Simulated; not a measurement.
# Nb2P2, PBE: a self-consistent calculation at fixed positions

Program: an electronic-structure code (development build), plane waves with its own PAW datasets. The cell is strained, with displaced atoms. It was generated, and needn't be a real material.

## Input

Lengths are in Å, energies in eV and positions fractional. Keys for the starting density, mixing and convergence are left out.

```yaml
crystal:
  lattice:
    - [-0.024981, 3.400303, -0.002861]
    - [3.429619, -0.024981, -0.009304]
    - [1.71824, 1.692556, -5.863553]
  atoms:
    - { symbol: Nb, position: [0.000562, 0.04679, 0.009033] }
    - { symbol: Nb, position: [0.763051, 0.275698, 0.482064] }
    - { symbol: P, position: [0.494382, 0.507801, 0.990289] }
    - { symbol: P, position: [0.277462, 0.779081, 0.481638] }
kpoints:
  mp_grid: { grid: [6, 6, 3], shift: [0.0, 0.5, 0.0] }
magnetization:
  spin_polarized: false
scf:
  occupations: { method: fermi_dirac }
  lower_state_search: "off"
hamiltonian:
  pseudopotentials: { kind: paw }
  xc: pbe
basis:
  ecutwfc: 420
```

## Result

- Free energy: -10616.9325 eV per cell, -2654.2331 eV per atom (its zero depends on the PAW datasets)
- Energy extrapolated to zero smearing: -10616.8879 eV per cell
- Valence electrons: 36
- k-points at the start of the run: 54
- Spin: not polarised

Electrons near each atom are the smooth valence density's integral over a sphere (radii in Å: Nb 1.40, P 1.39). The spheres may overlap, only waves up to 11 Å⁻¹ are summed, and the values aren't ionic charges.

| Atom | Electrons |
|---|---|
| Nb 1 | 11.59 |
| Nb 2 | 11.54 |
| P 3 | 5.01 |
| P 4 | 4.97 |

Long-wave Fourier components of the smooth valence density, as its integral over the cell times exp(-iG·r), in electrons:

| h k l | d, Å | Re | Im |
|---|---|---|---|
| 0 0 1 | 5.857 | 0.07 | -2.03 |
| 0 1 1 | 3.296 | 5.07 | 2.67 |
| 0 1 0 | 3.286 | 4.19 | -7.39 |
| 1 0 1 | 3.267 | 5.70 | -5.99 |
| 1 0 0 | 3.264 | 5.56 | 5.20 |
| 0 0 2 | 2.929 | 16.4 | 1.33 |
| 0 1 2 | 2.584 | 4.25 | -6.76 |
| 0 1 -1 | 2.570 | 5.41 | 2.99 |
| 1 0 2 | 2.566 | 3.59 | 3.46 |
| 1 0 -1 | 2.562 | 3.62 | -4.00 |
| 1 -1 0 | 2.432 | -0.19 | 1.14 |
| 1 1 1 | 2.397 | -0.25 | -0.81 |
| 1 -1 -1 | 2.248 | 10.1 | 1.33 |
| 1 -1 1 | 2.244 | 10.2 | 2.08 |

This state isn't known to be the ground state.
